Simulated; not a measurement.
# Cu4S8Tm4, r2SCAN: a self-consistent calculation at fixed positions

Program: an electronic-structure code (development build), plane waves with its own PAW datasets. The cell is a slab in vacuum. It was generated, and needn't be a real material.

## Input

Lengths are in Å, energies in eV and positions fractional. Keys for the starting density, mixing and convergence are left out.

```yaml
crystal:
  lattice:
    - [13.06785, 0.0, 0.0]
    - [-0.026571, -7.298016, 0.0]
    - [0.0, 0.0, 19.49225103]
  atoms:
    - { symbol: Cu, position: [0.449135, 0.540636, 0.49873885] }
    - { symbol: Cu, position: [0.057307, 0.033113, 0.49686136] }
    - { symbol: Cu, position: [0.942747, 0.325755, 0.5519532] }
    - { symbol: Cu, position: [0.555843, 0.827204, 0.55101173] }
    - { symbol: S, position: [0.455959, 0.795732, 0.43607072] }
    - { symbol: S, position: [0.051965, 0.296174, 0.43887875] }
    - { symbol: S, position: [0.961922, 0.774989, 0.44463142] }
    - { symbol: S, position: [0.543521, 0.273848, 0.44427076] }
    - { symbol: S, position: [0.291428, 0.415605, 0.52576289] }
    - { symbol: S, position: [0.199477, 0.919249, 0.53069509] }
    - { symbol: S, position: [0.79154, 0.438291, 0.52465904] }
    - { symbol: S, position: [0.707996, 0.941032, 0.51910154] }
    - { symbol: Tm, position: [0.139785, 0.603167, 0.47960335] }
    - { symbol: Tm, position: [0.368528, 0.115687, 0.48576275] }
    - { symbol: Tm, position: [0.62723, 0.263981, 0.56314159] }
    - { symbol: Tm, position: [0.866167, 0.756189, 0.56392928] }
kpoints:
  mp_grid: { grid: [2, 3, 1], shift: [0.0, 0.0, 0.0] }
magnetization:
  spin_polarized: false
scf:
  occupations: { method: fermi_dirac }
hamiltonian:
  pseudopotentials: { kind: paw }
  xc: r2scan
efield:
  axis: 3
  dipole_correction: true
basis:
  ecutwfc: 500
```

## Result

- Free energy: -85468.0348 eV per cell, -5341.7522 eV per atom (its zero depends on the PAW datasets)
- Energy extrapolated to zero smearing: -85467.3068 eV per cell
- Valence electrons: 216
- k-points at the start of the run: 4
- Spin: not polarised

Electrons near each atom are the smooth valence density's integral over a sphere (radii in Å: Cu 1.40, S 1.32, Tm 1.40). The spheres may overlap, only waves up to 11 Å⁻¹ are summed, and the values aren't ionic charges.

| Atom | Electrons |
|---|---|
| Cu 1 | 18.49 |
| Cu 2 | 18.64 |
| Cu 3 | 18.27 |
| Cu 4 | 18.28 |
| S 5 | 5.19 |
| S 6 | 5.24 |
| S 7 | 5.24 |
| S 8 | 5.27 |
| S 9 | 5.42 |
| S 10 | 5.41 |
| S 11 | 5.38 |
| S 12 | 5.32 |
| Tm 13 | 20.83 |
| Tm 14 | 20.81 |
| Tm 15 | 20.88 |
| Tm 16 | 20.85 |

Long-wave Fourier components of the smooth valence density, as the integral over the cell of the density times exp(-iG·r), in electrons:

| h k l | d, Å | Re | Im |
|---|---|---|---|
| 0 0 1 | 19.492 | -206 | 19.0 |
| 1 0 0 | 13.068 | -1.59 | -0.78 |
| 1 0 1 | 10.854 | -18.3 | 3.07 |
| 1 0 -1 | 10.854 | 21.5 | 4.05 |
| 0 0 2 | 9.746 | 177 | -34.6 |
| 1 0 2 | 7.813 | 34.7 | -10.2 |
| 1 0 -2 | 7.813 | -38.1 | -12.3 |
| 0 1 0 | 7.298 | -1.63 | -0.65 |
| 0 1 1 | 6.835 | 1.89 | 0.80 |
| 0 1 -1 | 6.835 | 1.07 | 0.65 |
| 2 0 0 | 6.534 | 45.7 | -1.99 |
| 0 0 3 | 6.497 | -137 | 44.2 |
| 1 -1 0 | 6.382 | -2.11 | -8.62 |
| 1 1 0 | 6.362 | -4.03 | 8.56 |

This state isn't known to be the ground state. Spin polarisation was switched off, and a magnetic state may lie much lower.
